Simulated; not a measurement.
# Mn2Sb2, PBE +U: a self-consistent calculation at fixed positions

Program: an electronic-structure code (development build), plane waves with its own PAW datasets. The cell is a known structure type with other elements put in, at an estimated volume. It was generated, and needn't be a real material.

## Input

Lengths are in Å, energies in eV and positions fractional. Keys for the starting density, mixing and convergence are left out.

```yaml
crystal:
  lattice:
    - [5.51807394, 2.75903697, 2.75903697]
    - [2.75903697, 5.51807394, 2.75903697]
    - [2.75903697, 2.75903697, 5.51807394]
  atoms:
    - { symbol: Mn, position: [0.0, 0.0, 0.0], spin: 4.0 }
    - { symbol: Mn, position: [0.5, 0.5, 0.5], spin: 4.0 }
    - { symbol: Sb, position: [0.25, 0.25, 0.25] }
    - { symbol: Sb, position: [0.75, 0.75, 0.75] }
kpoints:
  mp_grid: { grid: [5, 5, 5], shift: [0.0, 0.0, 0.0] }
magnetization:
  spin_polarized: true
scf:
  occupations: { method: gaussian, width: 0.012 }
hamiltonian:
  pseudopotentials: { kind: paw }
  xc: pbe
  hubbard:
    projectors: all-electron-ortho-atomic
    sites: [{ species: Mn, l: d, u_eff: 3.41 }]
basis:
  ecutwfc: 420
```

## Result

- Free energy: -20763.4378 eV per cell, -5190.8594 eV per atom (its zero depends on the PAW datasets)
- Energy extrapolated to zero smearing: -20763.4377 eV per cell
- Valence electrons: 60
- k-points at the start of the run: 19
- Spin: collinear
- Total spin moment of the cell: about 8.1 μB

Electrons near each atom are the smooth valence density's integral over a sphere (radii in Å: Mn 1.40, Sb 1.40). The spheres may overlap, only waves up to 11 Å⁻¹ are summed, and the values aren't ionic charges. The spin moments are the program's own, from other spheres that don't overlap.

| Atom | Electrons | Spin moment, μB |
|---|---|---|
| Mn 1 | 14.14 | 4.17 |
| Mn 2 | 14.14 | 4.17 |
| Sb 3 | 13.29 | -0.19 |
| Sb 4 | 13.29 | -0.19 |

Long-wave Fourier components of the smooth valence density, as its integral over the cell times exp(-iG·r), in electrons:

| h k l | d, Å | Re | Im |
|---|---|---|---|
| 0 1 1 | 3.186 | 2.68 | 0.00 |
| 2 2 2 | 3.186 | 2.66 | 0.00 |
| 1 0 1 | 3.186 | 2.68 | 0.00 |
| 1 1 0 | 3.186 | 2.68 | 0.00 |
| 2 1 1 | 2.759 | 36.0 | 0.00 |
| 1 1 2 | 2.759 | 36.0 | 0.00 |
| 1 2 1 | 2.759 | 36.0 | 0.00 |
| 1 0 -1 | 1.951 | 26.0 | 0.00 |
| 1 -1 0 | 1.951 | 26.0 | 0.00 |
| 2 3 3 | 1.951 | 26.0 | 0.00 |
| 3 2 3 | 1.951 | 26.0 | 0.00 |
| 3 3 2 | 1.951 | 26.0 | 0.00 |
| 0 1 -1 | 1.951 | 26.0 | 0.00 |
| 1 2 3 | 1.664 | 3.11 | 0.00 |

This state isn't known to be the ground state.
